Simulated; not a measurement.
# MgRh6As4, PBE: a self-consistent calculation at fixed positions

Program: an electronic-structure code (development build), plane waves with its own PAW datasets. The cell is strained, with displaced atoms. It was generated, and needn't be a real material.

## Input

Lengths are in Å, energies in eV and positions fractional. Keys for the starting density, mixing and convergence are left out.

```yaml
crystal:
  lattice:
    - [3.826257, 6.50301, -0.063532]
    - [-3.48298, 6.304819, 0.174952]
    - [-0.118471, 0.031956, 3.559669]
  atoms:
    - { symbol: Mg, position: [0.998047, 0.007092, 0.993729] }
    - { symbol: Rh, position: [0.535833, 0.944418, 0.962727] }
    - { symbol: Rh, position: [0.941688, 0.554076, 0.957988] }
    - { symbol: Rh, position: [0.523887, 0.560364, 0.046899] }
    - { symbol: Rh, position: [0.180277, 0.637518, 0.473832] }
    - { symbol: Rh, position: [0.638011, 0.175661, 0.449123] }
    - { symbol: Rh, position: [0.189054, 0.209776, 0.467539] }
    - { symbol: As, position: [0.338476, 0.378848, 0.995723] }
    - { symbol: As, position: [0.80441, 0.380619, 0.504893] }
    - { symbol: As, position: [0.381062, 0.810285, 0.515953] }
    - { symbol: As, position: [0.826727, 0.791362, 0.505223] }
kpoints:
  mp_grid: { grid: [3, 3, 5], shift: [0.5, 0.0, 0.0] }
magnetization:
  spin_polarized: false
scf:
  occupations: { method: fermi_dirac }
  lower_state_search: "off"
hamiltonian:
  pseudopotentials: { kind: paw }
  xc: pbe
basis:
  ecutwfc: 420
```

## Result

- Free energy: -59769.2715 eV per cell, -5433.5701 eV per atom (its zero depends on the PAW datasets)
- Energy extrapolated to zero smearing: -59769.1875 eV per cell
- Valence electrons: 172
- k-points at the start of the run: 23
- Spin: not polarised

Electrons near each atom are the smooth valence density's integral over a sphere (radii in Å: Mg 1.40, Rh 1.40, As 1.40). The spheres may overlap, only waves up to 11 Å⁻¹ are summed, and the values aren't ionic charges.

| Atom | Electrons |
|---|---|
| Mg 1 | 8.91 |
| Rh 2 | 16.38 |
| Rh 3 | 16.72 |
| Rh 4 | 16.70 |
| Rh 5 | 16.70 |
| Rh 6 | 16.48 |
| Rh 7 | 16.31 |
| As 8 | 14.61 |
| As 9 | 14.41 |
| As 10 | 14.64 |
| As 11 | 14.99 |

Long-wave Fourier components of the smooth valence density, as its integral over the cell times exp(-iG·r), in electrons:

| h k l | d, Å | Re | Im |
|---|---|---|---|
| 1 0 0 | 6.488 | -10.6 | -1.01 |
| 1 1 0 | 6.396 | -10.7 | 5.91 |
| 0 1 0 | 6.189 | -15.4 | 5.78 |
| 2 1 0 | 3.772 | -10.2 | 2.66 |
| 1 -1 0 | 3.645 | -10.0 | 3.94 |
| 1 2 0 | 3.596 | -7.52 | -3.14 |
| 0 0 1 | 3.553 | -14.7 | -3.40 |
| 2 0 0 | 3.244 | 1.49 | 6.68 |
| 2 2 0 | 3.198 | -0.54 | -8.61 |
| 1 0 -1 | 3.183 | -10.2 | -4.38 |
| 0 1 1 | 3.174 | -15.0 | 5.08 |
| 1 1 1 | 3.133 | -4.26 | -6.50 |
| 0 2 0 | 3.095 | -0.99 | -0.73 |
| 1 1 -1 | 3.080 | -10.2 | 9.77 |

This state isn't known to be the ground state.
